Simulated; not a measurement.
# Ga2P2O8, a composed functional: a self-consistent calculation at fixed positions

Program: an electronic-structure code (development build), plane waves with its own PAW datasets. The cell is a slab in vacuum. It was generated, and needn't be a real material.

## Input

Lengths are in Å, energies in eV and positions fractional. Keys for the starting density, mixing and convergence are left out.

```yaml
crystal:
  lattice:
    - [4.942667, 0.0, 0.0]
    - [0.004471, 8.420948, 0.0]
    - [0.0, 0.0, 20.41443924]
  atoms:
    - { symbol: Ga, position: [0.188782, 0.418733, 0.49642855] }
    - { symbol: Ga, position: [0.821498, 0.879742, 0.47546455] }
    - { symbol: P, position: [0.329984, 0.0849, 0.45313378] }
    - { symbol: P, position: [0.678451, 0.537376, 0.42307918] }
    - { symbol: O, position: [0.621505, 0.047803, 0.45110459] }
    - { symbol: O, position: [0.360289, 0.534928, 0.43900691] }
    - { symbol: O, position: [0.263489, 0.216401, 0.50705537] }
    - { symbol: O, position: [0.735015, 0.788448, 0.55290861] }
    - { symbol: O, position: [0.227821, 0.488806, 0.58362804] }
    - { symbol: O, position: [0.751861, 0.705174, 0.41637196] }
    - { symbol: O, position: [0.162778, 0.933039, 0.46894129] }
    - { symbol: O, position: [0.823574, 0.441061, 0.47677405] }
kpoints:
  mp_grid: { grid: [4, 2, 1], shift: [0.0, 0.0, 0.0] }
magnetization:
  spin_polarized: false
scf:
  occupations: { method: methfessel_paxton, width: 0.0293 }
  lower_state_search: "off"
hamiltonian:
  pseudopotentials: { kind: paw }
  xc: { exchange: slater, correlation: lda }
efield:
  axis: 3
  dipole_correction: true
  amplitude: -0.067
basis:
  ecutwfc: 420
```

## Result

- Free energy: -13299.3936 eV per cell, -1108.2828 eV per atom (its zero depends on the PAW datasets)
- Energy extrapolated to zero smearing: -13299.3932 eV per cell
- Valence electrons: 84
- k-points at the start of the run: 6
- Spin: not polarised

Electrons near each atom are the smooth valence density's integral over a sphere (radii in Å: Ga 1.40, P 1.39, O 0.95). The spheres may overlap, only waves up to 11 Å⁻¹ are summed, and the values aren't ionic charges.

| Atom | Electrons |
|---|---|
| Ga 1 | 13.66 |
| Ga 2 | 13.53 |
| P 3 | 8.21 |
| P 4 | 8.28 |
| O 5 | 5.96 |
| O 6 | 5.85 |
| O 7 | 5.83 |
| O 8 | 5.36 |
| O 9 | 5.29 |
| O 10 | 5.92 |
| O 11 | 5.89 |
| O 12 | 5.84 |

Long-wave Fourier components of the smooth valence density, as its integral over the cell times exp(-iG·r), in electrons:

| h k l | d, Å | Re | Im |
|---|---|---|---|
| 0 0 1 | 20.414 | -79.3 | -9.54 |
| 0 0 2 | 10.207 | 66.6 | 17.4 |
| 0 1 0 | 8.421 | -7.36 | 6.34 |
| 0 1 1 | 7.785 | 8.50 | -6.83 |
| 0 1 -1 | 7.785 | 3.58 | -3.44 |
| 0 0 3 | 6.805 | -49.3 | -22.4 |
| 0 1 2 | 6.496 | -6.77 | 5.15 |
| 0 1 -2 | 6.496 | 1.46 | -1.38 |
| 0 1 3 | 5.293 | 3.08 | -2.06 |
| 0 1 -3 | 5.293 | -5.92 | 7.02 |
| 0 0 4 | 5.104 | 31.3 | 24.5 |
| 1 0 0 | 4.943 | 3.59 | -0.37 |
| 1 0 1 | 4.804 | 0.94 | 2.76 |
| 1 0 -1 | 4.804 | -9.02 | -1.15 |

This state isn't known to be the ground state.
